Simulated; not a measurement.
# Cd3Sc, a composed functional: a self-consistent calculation at fixed positions

Program: an electronic-structure code (development build), plane waves with its own PAW datasets. The cell is a known structure type with other elements put in, at an estimated volume. It was generated, and needn't be a real material.

## Input

Lengths are in Å, energies in eV and positions fractional. Keys for the starting density, mixing and convergence are left out.

```yaml
crystal:
  lattice:
    - [4.234319, 0.0, 0.0]
    - [0.0, 4.234319, 0.0]
    - [0.0, 0.0, 4.234319]
  atoms:
    - { symbol: Cd, position: [0.0, 0.5, 0.5] }
    - { symbol: Cd, position: [0.5, 0.0, 0.5] }
    - { symbol: Cd, position: [0.5, 0.5, 0.0] }
    - { symbol: Sc, position: [0.0, 0.0, 0.0] }
kpoints:
  mp_grid: { grid: [3, 3, 3], shift: [0, 0, 0] }
magnetization:
  spin_polarized: false
scf:
  occupations: { method: cold, width: 0.1605 }
hamiltonian:
  pseudopotentials: { kind: paw }
  xc: { preset: r2scan0, exx: 0.133 }
basis:
  ecutwfc: 500
```

## Result

The hybrid ran on the mesh above. Its free energy and density were then corrected to a 4×4×4 mesh, by adding the change that an r2SCAN run showed between the two meshes.

- Free energy: -26944.5845 eV per cell, -6736.1461 eV per atom (its zero depends on the PAW datasets)
- Valence electrons: 71
- k-points at the start of the run: 4
- Spin: not polarised

Electrons near each atom are the smooth valence density's integral over a sphere (radii in Å: Cd 1.40, Sc 1.40). The spheres may overlap, only waves up to 11 Å⁻¹ are summed, and the values aren't ionic charges.

| Atom | Electrons |
|---|---|
| Cd 1 | 18.95 |
| Cd 2 | 18.95 |
| Cd 3 | 18.95 |
| Sc 4 | 9.50 |

Long-wave Fourier components of the smooth valence density, as the integral over the cell of the density times exp(-iG·r), in electrons:

| h k l | d, Å | Re | Im |
|---|---|---|---|
| 0 0 1 | 4.234 | -8.14 | 0.00 |
| 0 1 0 | 4.234 | -8.14 | 0.00 |
| 1 0 0 | 4.234 | -8.14 | 0.00 |
| 0 1 1 | 2.994 | -7.27 | 0.00 |
| 0 1 -1 | 2.994 | -7.27 | 0.00 |
| 1 0 1 | 2.994 | -7.27 | 0.00 |
| 1 0 -1 | 2.994 | -7.27 | 0.00 |
| 1 1 0 | 2.994 | -7.27 | 0.00 |
| 1 -1 0 | 2.994 | -7.27 | 0.00 |
| 1 1 1 | 2.445 | 39.4 | 0.00 |
| 1 1 -1 | 2.445 | 39.4 | 0.00 |
| 1 -1 1 | 2.445 | 39.4 | 0.00 |
| 1 -1 -1 | 2.445 | 39.4 | 0.00 |
| 0 0 2 | 2.117 | 33.9 | 0.00 |

This state isn't known to be the ground state.
